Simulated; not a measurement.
# Ag5Se2Al, PBEsol: a self-consistent calculation at fixed positions

Program: an electronic-structure code (development build), plane waves with its own PAW datasets. The cell is a known structure type with other elements put in, then strained and with its atoms displaced. It was generated, and needn't be a real material.

## Input

Lengths are in Å, energies in eV and positions fractional. Keys for the starting density, mixing and convergence are left out.

```yaml
crystal:
  lattice:
    - [0.018891, 3.832318, 0.014282]
    - [3.945893, 0.018891, 0.017787]
    - [1.939463, 1.891134, -9.435166]
  atoms:
    - { symbol: Ag, position: [0.982723, 0.999489, 0.004287] }
    - { symbol: Se, position: [0.171851, 0.178117, 0.634879] }
    - { symbol: Se, position: [0.813736, 0.805741, 0.369876] }
    - { symbol: Ag, position: [0.597791, 0.090919, 0.819732] }
    - { symbol: Ag, position: [0.08316, 0.593614, 0.823155] }
    - { symbol: Ag, position: [0.41211, 0.901759, 0.1793] }
    - { symbol: Ag, position: [0.904884, 0.417652, 0.176441] }
    - { symbol: Al, position: [0.488583, 0.505495, 0.006985] }
kpoints:
  mp_grid: { grid: [5, 5, 2], shift: [0.0, 0.5, 0.0] }
magnetization:
  spin_polarized: false
scf:
  occupations: { method: cold, width: 0.0185 }
  lower_state_search: "off"
hamiltonian:
  pseudopotentials: { kind: paw }
  xc: pbesol
basis:
  ecutwfc: 420
```

## Result

- Free energy: -48982.1975 eV per cell, -6122.7747 eV per atom (its zero depends on the PAW datasets)
- Energy extrapolated to zero smearing: -48982.1975 eV per cell
- Valence electrons: 130
- k-points at the start of the run: 26
- Spin: not polarised

Electrons near each atom are the smooth valence density's integral over a sphere (radii in Å: Ag 1.40, Se 1.40, Al 1.40). The spheres may overlap, only waves up to 11 Å⁻¹ are summed, and the values aren't ionic charges.

| Atom | Electrons |
|---|---|
| Ag 1 | 18.73 |
| Se 2 | 14.94 |
| Se 3 | 14.90 |
| Ag 4 | 18.47 |
| Ag 5 | 18.43 |
| Ag 6 | 18.53 |
| Ag 7 | 18.50 |
| Al 8 | 2.64 |

Long-wave Fourier components of the smooth valence density, as its integral over the cell times exp(-iG·r), in electrons:

| h k l | d, Å | Re | Im |
|---|---|---|---|
| 0 0 1 | 9.451 | 31.6 | -0.23 |
| 0 0 2 | 4.725 | -24.4 | -1.08 |
| 0 1 0 | 3.869 | 22.6 | 2.03 |
| 0 1 1 | 3.855 | 24.3 | 1.63 |
| 1 0 0 | 3.761 | 24.3 | 3.64 |
| 1 0 1 | 3.750 | 22.6 | 3.09 |
| 0 1 -1 | 3.358 | -10.7 | -1.20 |
| 0 1 2 | 3.331 | -9.15 | -1.19 |
| 1 0 -1 | 3.285 | -8.18 | 0.18 |
| 1 0 2 | 3.264 | -8.36 | 0.26 |
| 0 0 3 | 3.150 | -19.3 | -2.30 |
| 1 1 1 | 2.762 | -14.7 | 2.69 |
| 0 1 -2 | 2.742 | 28.6 | 0.87 |
| 1 -1 0 | 2.736 | -14.5 | 0.73 |

This state isn't known to be the ground state.
